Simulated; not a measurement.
# MoKRb2F6Be, a composed functional: a self-consistent calculation at fixed positions

Program: an electronic-structure code (development build), plane waves with its own PAW datasets. The cell is a crystal's, with a point defect. It was generated, and needn't be a real material.

## Input

Lengths are in Å, energies in eV and positions fractional. Keys for the starting density, mixing and convergence are left out.

```yaml
crystal:
  lattice:
    - [0.006506, 4.454558, 4.455651]
    - [4.432209, 0.011177, 4.450979]
    - [4.425715, 4.443392, 0.017672]
  atoms:
    - { symbol: Mo, position: [0.991015, 0.005424, 0.006566] }
    - { symbol: K, position: [0.507049, 0.488149, 0.500001] }
    - { symbol: Rb, position: [0.244862, 0.252745, 0.25458] }
    - { symbol: Rb, position: [0.751783, 0.750251, 0.751147] }
    - { symbol: F, position: [0.772921, 0.22804, 0.223907] }
    - { symbol: F, position: [0.228128, 0.772425, 0.224714] }
    - { symbol: F, position: [0.219644, 0.774705, 0.777106] }
    - { symbol: F, position: [0.76784, 0.224326, 0.772699] }
    - { symbol: F, position: [0.228813, 0.231155, 0.765819] }
    - { symbol: F, position: [0.777472, 0.769408, 0.221083] }
    - { symbol: Be, position: [0.689833, 0.026621, 0.980988] }
kpoints:
  mp_grid: { grid: [4, 4, 4], shift: [0.0, 0.0, 0.5] }
magnetization:
  spin_polarized: false
scf:
  occupations: { method: gaussian, width: 0.0123 }
  lower_state_search: "off"
hamiltonian:
  pseudopotentials: { kind: paw }
  xc: { exchange: r2scan, correlation: pbe }
total_charge: 1
basis:
  ecutwfc: 500
```

## Result

- Free energy: -18028.8909 eV per cell, -1638.9901 eV per atom (its zero depends on the PAW datasets)
- Energy extrapolated to zero smearing: -18028.8909 eV per cell
- Valence electrons: 84
- k-points at the start of the run: 32
- Spin: not polarised

Electrons near each atom are the smooth valence density's integral over a sphere (radii in Å: Mo 1.40, K 1.40, Rb 1.40, F 0.96, Be 1.31). The spheres may overlap, only waves up to 11 Å⁻¹ are summed, and the values aren't ionic charges.

| Atom | Electrons |
|---|---|
| Mo 1 | 13.33 |
| K 2 | 7.98 |
| Rb 3 | 7.46 |
| Rb 4 | 7.45 |
| F 5 | 6.79 |
| F 6 | 6.76 |
| F 7 | 6.76 |
| F 8 | 6.92 |
| F 9 | 6.75 |
| F 10 | 6.82 |
| Be 11 | 5.37 |

Long-wave Fourier components of the smooth valence density, as its integral over the cell times exp(-iG·r), in electrons:

| h k l | d, Å | Re | Im |
|---|---|---|---|
| 1 1 1 | 5.138 | 8.79 | 0.64 |
| 1 0 0 | 5.128 | 9.55 | 1.83 |
| 0 1 0 | 5.121 | 10.4 | -1.08 |
| 0 0 1 | 5.111 | 10.9 | -0.26 |
| 1 1 0 | 4.444 | 18.1 | 2.22 |
| 1 0 1 | 4.443 | 17.8 | 1.22 |
| 0 1 1 | 4.426 | 19.1 | 0.85 |
| 2 1 1 | 3.150 | 10.9 | -0.11 |
| 1 2 1 | 3.141 | 11.7 | 0.76 |
| 1 -1 0 | 3.136 | 11.4 | 0.28 |
| 1 1 2 | 3.136 | 11.6 | 0.14 |
| 0 1 -1 | 3.134 | 12.5 | 0.72 |
| 1 0 -1 | 3.131 | 11.8 | 1.85 |
| 2 2 1 | 2.685 | 0.05 | -0.01 |

This state isn't known to be the ground state.
